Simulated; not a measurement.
# H8Br8, PBE: a self-consistent calculation at fixed positions

Program: an electronic-structure code (development build), plane waves with its own PAW datasets. The cell is a known structure type with other elements put in, at an estimated volume. It was generated, and needn't be a real material.

## Input

Lengths are in Å, energies in eV and positions fractional. Keys for the starting density, mixing and convergence are left out.

```yaml
crystal:
  lattice:
    - [-3.756729, 5.483799, 4.062032]
    - [4.405378, -5.483799, 4.062032]
    - [3.756729, 5.483799, -4.062032]
  atoms:
    - { symbol: H, position: [0.2321, 0.4986, 0.9265] }
    - { symbol: H, position: [0.4279, 0.0014, 0.2335] }
    - { symbol: H, position: [0.7679, 0.5014, 0.0735] }
    - { symbol: H, position: [0.5721, 0.9986, 0.7665] }
    - { symbol: H, position: [0.4376, 0.5198, 0.2794] }
    - { symbol: H, position: [0.7596, 0.9802, 0.4178] }
    - { symbol: H, position: [0.5624, 0.4802, 0.7206] }
    - { symbol: H, position: [0.2404, 0.0198, 0.5822] }
    - { symbol: Br, position: [0.2282, 0.4942, 0.7334] }
    - { symbol: Br, position: [0.2392, 0.0058, 0.234] }
    - { symbol: Br, position: [0.7718, 0.5058, 0.2666] }
    - { symbol: Br, position: [0.7608, 0.9942, 0.766] }
    - { symbol: Br, position: [0.2494, 0.5256, 0.2796] }
    - { symbol: Br, position: [0.754, 0.9744, 0.2238] }
    - { symbol: Br, position: [0.7506, 0.4744, 0.7204] }
    - { symbol: Br, position: [0.246, 0.0256, 0.7762] }
kpoints:
  mp_grid: { grid: [3, 3, 3], shift: [0.0, 0.5, 0.0] }
magnetization:
  spin_polarized: false
scf:
  occupations: { method: fermi_dirac }
  lower_state_search: "off"
hamiltonian:
  pseudopotentials: { kind: paw }
  xc: pbe
basis:
  ecutwfc: 420
```

## Result

- Free energy: -22395.8833 eV per cell, -1399.7427 eV per atom (its zero depends on the PAW datasets)
- Energy extrapolated to zero smearing: -22395.8833 eV per cell
- Valence electrons: 64
- k-points at the start of the run: 10
- Spin: not polarised

Electrons near each atom are the smooth valence density's integral over a sphere (radii in Å: H 0.66, Br 1.40). The spheres may overlap, only waves up to 11 Å⁻¹ are summed, and the values aren't ionic charges.

| Atom | Electrons |
|---|---|
| H 1 | 0.64 |
| H 2 | 0.64 |
| H 3 | 0.64 |
| H 4 | 0.64 |
| H 5 | 0.64 |
| H 6 | 0.64 |
| H 7 | 0.64 |
| H 8 | 0.64 |
| Br 9 | 6.14 |
| Br 10 | 6.14 |
| Br 11 | 6.14 |
| Br 12 | 6.14 |
| Br 13 | 6.14 |
| Br 14 | 6.14 |
| Br 15 | 6.14 |
| Br 16 | 6.14 |

Long-wave Fourier components of the smooth valence density, as its integral over the cell times exp(-iG·r), in electrons:

| h k l | d, Å | Re | Im |
|---|---|---|---|
| 1 -1 0 | 6.535 | 0.37 | 0.00 |
| 0 0 1 | 6.535 | -0.37 | 0.00 |
| 0 1 -1 | 6.528 | -0.12 | 0.00 |
| 1 0 0 | 6.528 | -0.12 | 0.00 |
| 1 -1 1 | 5.484 | -0.22 | 0.00 |
| 1 -1 -1 | 4.068 | 0.21 | 0.00 |
| 1 1 -1 | 4.062 | -0.30 | 0.00 |
| 1 -2 1 | 4.045 | -0.32 | 0.00 |
| 1 0 1 | 4.045 | 0.32 | 0.00 |
| 0 1 -2 | 3.895 | 0.04 | 0.00 |
| 2 -1 0 | 3.895 | -0.04 | 0.00 |
| 1 -2 0 | 3.556 | 4.55 | 0.00 |
| 0 1 1 | 3.556 | 4.55 | 0.00 |
| 0 2 -1 | 3.553 | 1.00 | 0.00 |

This state isn't known to be the ground state.
